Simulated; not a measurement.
# Rh2BaB2, a composed functional: a self-consistent calculation at fixed positions

Program: an electronic-structure code (development build), plane waves with its own PAW datasets. The cell matches entry 7209430 of the Crystallography Open Database, at 0.986 times its volume per atom.

## Input

Lengths are in Å, energies in eV and positions fractional. Keys for the starting density, mixing and convergence are left out.

```yaml
crystal:
  lattice:
    - [-1.94813682, 1.94813682, 5.59809432]
    - [1.94813682, -1.94813682, 5.59809432]
    - [1.94813682, 1.94813682, -5.59809432]
  atoms:
    - { symbol: Rh, position: [0.75, 0.25, 0.5] }
    - { symbol: Rh, position: [0.25, 0.75, 0.5] }
    - { symbol: Ba, position: [0.0, 0.0, 0.0] }
    - { symbol: B, position: [0.319, 0.319, 0.0] }
    - { symbol: B, position: [0.681, 0.681, 0.0] }
kpoints:
  mp_grid: { grid: [5, 5, 6], shift: [0.0, 0.0, 0.5] }
magnetization:
  spin_polarized: false
scf:
  occupations: { method: gaussian, width: 0.0583 }
  lower_state_search: "off"
hamiltonian:
  pseudopotentials: { kind: paw }
  xc: { exchange: r2scan, correlation: pbe }
basis:
  ecutwfc: 500
```

## Result

- Free energy: -19109.2172 eV per cell, -3821.8434 eV per atom (its zero depends on the PAW datasets)
- Energy extrapolated to zero smearing: -19109.2162 eV per cell
- Valence electrons: 50
- k-points at the start of the run: 45
- Spin: not polarised

Electrons near each atom are the smooth valence density's integral over a sphere (radii in Å: Rh 1.40, Ba 1.40, B 1.15). The spheres may overlap, only waves up to 11 Å⁻¹ are summed, and the values aren't ionic charges.

| Atom | Electrons |
|---|---|
| Rh 1 | 16.78 |
| Rh 2 | 16.78 |
| Ba 3 | 7.40 |
| B 4 | 3.05 |
| B 5 | 3.05 |

Long-wave Fourier components of the smooth valence density, as its integral over the cell times exp(-iG·r), in electrons:

| h k l | d, Å | Re | Im |
|---|---|---|---|
| 1 1 -1 | 5.598 | -25.7 | 0.00 |
| 0 1 0 | 3.680 | 3.17 | 0.00 |
| 0 1 -1 | 3.680 | 3.17 | 0.00 |
| 1 0 0 | 3.680 | 3.17 | 0.00 |
| 1 0 -1 | 3.680 | 3.17 | 0.00 |
| 2 2 -2 | 2.799 | 22.4 | 0.00 |
| 0 0 1 | 2.755 | -14.6 | 0.00 |
| 1 -1 0 | 2.755 | -14.6 | 0.00 |
| 1 2 -2 | 2.695 | 4.87 | 0.00 |
| 1 2 -1 | 2.695 | 4.86 | 0.00 |
| 2 1 -2 | 2.695 | 4.87 | 0.00 |
| 2 1 -1 | 2.695 | 4.86 | 0.00 |
| 0 2 -1 | 2.472 | 18.7 | 0.00 |
| 1 1 0 | 2.472 | 18.7 | 0.00 |

This state isn't known to be the ground state.
